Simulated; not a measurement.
# Pr4O4Te2, PBE: a self-consistent calculation at fixed positions

Program: an electronic-structure code (development build), plane waves with its own PAW datasets. The cell matches entry 1522147 of the Crystallography Open Database, at 1.021 times its volume per atom.

## Input

Lengths are in Å, energies in eV and positions fractional. Keys for the starting density, mixing and convergence are left out.

```yaml
crystal:
  lattice:
    - [-2.04242765, 2.04242765, 6.47441811]
    - [2.04242765, -2.04242765, 6.47441811]
    - [4.0848553, 4.0848553, -12.94883622]
  atoms:
    - { symbol: Pr, position: [0.34094, 0.34094, 0.0], spin: 2.0 }
    - { symbol: Pr, position: [0.34094, 0.34094, 0.5], spin: 2.0 }
    - { symbol: Pr, position: [0.65906, 0.65906, 0.0], spin: 2.0 }
    - { symbol: Pr, position: [0.65906, 0.65906, 0.5], spin: 2.0 }
    - { symbol: O, position: [0.25, 0.75, 0.25] }
    - { symbol: O, position: [0.25, 0.75, 0.75] }
    - { symbol: O, position: [0.75, 0.25, 0.25] }
    - { symbol: O, position: [0.75, 0.25, 0.75] }
    - { symbol: Te, position: [0.0, 0.0, 0.0] }
    - { symbol: Te, position: [0.0, 0.0, 0.5] }
kpoints:
  mp_grid: { grid: [5, 5, 3], shift: [0.0, 0.0, 0.0] }
magnetization:
  spin_polarized: true
scf:
  occupations: { method: fermi_dirac }
hamiltonian:
  pseudopotentials: { kind: paw }
  xc: pbe
basis:
  ecutwfc: 420
```

## Result

- Free energy: -43986.9181 eV per cell, -4398.6918 eV per atom (its zero depends on the PAW datasets)
- Energy extrapolated to zero smearing: -43986.5955 eV per cell
- Valence electrons: 108
- k-points at the start of the run: 38 (the crystal's symmetry wasn't imposed)
- Spin: collinear
- Total spin moment of the cell: about 8.0 μB

Electrons near each atom are the smooth valence density's integral over a sphere (radii in Å: Pr 1.40, O 0.95, Te 1.40). The spheres may overlap, only waves up to 11 Å⁻¹ are summed, and the values aren't ionic charges. The spin moments are the program's own, from other spheres that don't overlap.

| Atom | Electrons | Spin moment, μB |
|---|---|---|
| Pr 1 | 10.45 | 1.90 |
| Pr 2 | 10.45 | 1.90 |
| Pr 3 | 10.45 | 1.90 |
| Pr 4 | 10.45 | 1.90 |
| O 5 | 5.69 | -0.05 |
| O 6 | 5.69 | -0.05 |
| O 7 | 5.69 | -0.05 |
| O 8 | 5.69 | -0.05 |
| Te 9 | 14.17 | -0.06 |
| Te 10 | 14.17 | -0.06 |

Long-wave Fourier components of the smooth valence density, as its integral over the cell times exp(-iG·r), in electrons:

| h k l | d, Å | Re | Im |
|---|---|---|---|
| 1 1 -2 | 6.474 | -12.1 | 0.00 |
| 1 0 0 | 3.896 | 6.61 | 0.00 |
| 0 1 0 | 3.896 | 6.61 | 0.00 |
| 1 0 -2 | 3.896 | 6.61 | 0.00 |
| 0 1 -2 | 3.896 | 6.61 | 0.00 |
| 2 2 -4 | 3.237 | 22.7 | 0.00 |
| 2 1 -2 | 2.967 | 40.7 | 0.00 |
| 1 2 -4 | 2.967 | 40.7 | 0.00 |
| 1 2 -2 | 2.967 | 40.7 | 0.00 |
| 2 1 -4 | 2.967 | 40.7 | 0.00 |
| 0 0 2 | 2.888 | 21.7 | 0.00 |
| 1 -1 0 | 2.888 | 21.7 | 0.00 |
| 1 1 0 | 2.638 | 25.4 | 0.00 |
| 2 0 -2 | 2.638 | 25.4 | 0.00 |

This state isn't known to be the ground state. An open f shell has many self-consistent states, and a run often ends in a higher one.
